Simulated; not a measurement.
# Nb8Co2Rb4, RPBE: a self-consistent calculation at fixed positions

Program: an electronic-structure code (development build), plane waves with its own PAW datasets. The cell is a known structure type with other elements put in, at an estimated volume. It was generated, and needn't be a real material.

## Input

Lengths are in Å, energies in eV and positions fractional. Keys for the starting density, mixing and convergence are left out.

```yaml
crystal:
  lattice:
    - [8.737035, 0.0, 0.0]
    - [0.0, 6.852973, 0.0]
    - [-2.182551, 0.0, 6.062255]
  atoms:
    - { symbol: Nb, position: [0.9502, 0.25, 0.1354] }
    - { symbol: Nb, position: [0.0498, 0.75, 0.8646] }
    - { symbol: Co, position: [0.2144, 0.25, 0.3044] }
    - { symbol: Co, position: [0.7856, 0.75, 0.6956] }
    - { symbol: Rb, position: [0.0354, 0.25, 0.6963] }
    - { symbol: Rb, position: [0.9646, 0.75, 0.3037] }
    - { symbol: Nb, position: [0.3569, 0.25, 0.0813] }
    - { symbol: Nb, position: [0.6431, 0.75, 0.9187] }
    - { symbol: Rb, position: [0.5865, 0.25, 0.8019] }
    - { symbol: Rb, position: [0.4135, 0.75, 0.1981] }
    - { symbol: Nb, position: [0.2782, 0.996, 0.5203] }
    - { symbol: Nb, position: [0.7218, 0.496, 0.4797] }
    - { symbol: Nb, position: [0.7218, 0.004, 0.4797] }
    - { symbol: Nb, position: [0.2782, 0.504, 0.5203] }
kpoints:
  mp_grid: { grid: [3, 3, 3], shift: [0.5, 0.5, 0.5] }
magnetization:
  spin_polarized: false
scf:
  occupations: { method: fermi_dirac }
  lower_state_search: "off"
hamiltonian:
  pseudopotentials: { kind: paw }
  xc: rpbe
basis:
  ecutwfc: 420
```

## Result

- Free energy: -59801.8225 eV per cell, -4271.5588 eV per atom (its zero depends on the PAW datasets)
- Energy extrapolated to zero smearing: -59801.4525 eV per cell
- Valence electrons: 174
- k-points at the start of the run: 10
- Spin: not polarised

Electrons near each atom are the smooth valence density's integral over a sphere (radii in Å: Nb 1.40, Co 1.39, Rb 1.40). The spheres may overlap, only waves up to 11 Å⁻¹ are summed, and the values aren't ionic charges.

| Atom | Electrons |
|---|---|
| Nb 1 | 11.21 |
| Nb 2 | 11.21 |
| Co 3 | 18.04 |
| Co 4 | 18.04 |
| Rb 5 | 7.63 |
| Rb 6 | 7.63 |
| Nb 7 | 11.20 |
| Nb 8 | 11.20 |
| Rb 9 | 7.61 |
| Rb 10 | 7.61 |
| Nb 11 | 11.26 |
| Nb 12 | 11.26 |
| Nb 13 | 11.26 |
| Nb 14 | 11.26 |

Long-wave Fourier components of the smooth valence density, as its integral over the cell times exp(-iG·r), in electrons:

| h k l | d, Å | Re | Im |
|---|---|---|---|
| 1 0 0 | 8.220 | 8.56 | 0.00 |
| 0 0 1 | 6.062 | -20.6 | 0.00 |
| 1 0 -1 | 5.933 | 29.2 | 0.00 |
| 1 1 0 | 5.264 | -34.8 | 0.00 |
| 1 -1 0 | 5.264 | 34.8 | 0.00 |
| 0 1 1 | 4.541 | -28.6 | 0.00 |
| 0 1 -1 | 4.541 | 28.6 | 0.00 |
| 1 1 -1 | 4.485 | 15.1 | 0.00 |
| 1 -1 -1 | 4.485 | -15.1 | 0.00 |
| 1 0 1 | 4.241 | -29.4 | 0.00 |
| 2 0 0 | 4.110 | -33.5 | 0.00 |
| 2 0 -1 | 4.109 | 29.0 | 0.00 |
| 1 1 1 | 3.606 | -8.37 | 0.00 |
| 1 -1 1 | 3.606 | 8.37 | 0.00 |

This state isn't known to be the ground state.
